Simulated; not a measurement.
# GdH2, HSE06: a self-consistent calculation at fixed positions

Program: an electronic-structure code (development build), plane waves with its own PAW datasets. The cell matches entry 9009015 of the Crystallography Open Database, at 1.013 times its volume per atom.

## Input

Lengths are in Å, energies in eV and positions fractional. Keys for the starting density, mixing and convergence are left out.

```yaml
crystal:
  lattice:
    - [0.0, 2.662962, 2.662962]
    - [2.662962, 0.0, 2.662962]
    - [2.662962, 2.662962, 0.0]
  atoms:
    - { symbol: Gd, position: [0.0, 0.0, 0.0] }
    - { symbol: H, position: [0.25, 0.25, 0.25] }
    - { symbol: H, position: [0.75, 0.75, 0.75] }
kpoints:
  mp_grid: { grid: [6, 6, 6], shift: [0, 0, 0] }
magnetization:
  spin_polarized: false
scf:
  occupations: { method: methfessel_paxton, width: 0.0486 }
hamiltonian:
  pseudopotentials: { kind: paw }
  xc: hse06
basis:
  ecutwfc: 420
```

## Result

- Free energy: -9359.0800 eV per cell, -3119.6933 eV per atom (its zero depends on the PAW datasets)
- Energy extrapolated to zero smearing: -9359.0801 eV per cell
- Valence electrons: 20
- k-points at the start of the run: 16
- Spin: not polarised

Electrons near each atom are the smooth valence density's integral over a sphere (radii in Å: Gd 1.40, H 0.66). The spheres may overlap, only waves up to 11 Å⁻¹ are summed, and the values aren't ionic charges.

| Atom | Electrons |
|---|---|
| Gd 1 | 15.92 |
| H 2 | 0.70 |
| H 3 | 0.70 |

Long-wave Fourier components of the smooth valence density, as its integral over the cell times exp(-iG·r), in electrons:

| h k l | d, Å | Re | Im |
|---|---|---|---|
| 0 0 1 | 3.075 | 10.9 | 0.00 |
| 0 1 0 | 3.075 | 10.9 | 0.00 |
| 1 0 0 | 3.075 | 10.9 | 0.00 |
| 1 1 1 | 3.075 | 10.9 | 0.00 |
| 0 1 1 | 2.663 | 8.07 | 0.00 |
| 1 0 1 | 2.663 | 8.07 | 0.00 |
| 1 1 0 | 2.663 | 8.07 | 0.00 |
| 0 1 -1 | 1.883 | 6.99 | 0.00 |
| 1 0 -1 | 1.883 | 6.99 | 0.00 |
| 1 1 2 | 1.883 | 6.99 | 0.00 |
| 1 -1 0 | 1.883 | 7.02 | 0.00 |
| 1 2 1 | 1.883 | 7.02 | 0.00 |
| 2 1 1 | 1.883 | 7.02 | 0.00 |
| 0 1 2 | 1.606 | 4.43 | 0.00 |

This state isn't known to be the ground state.
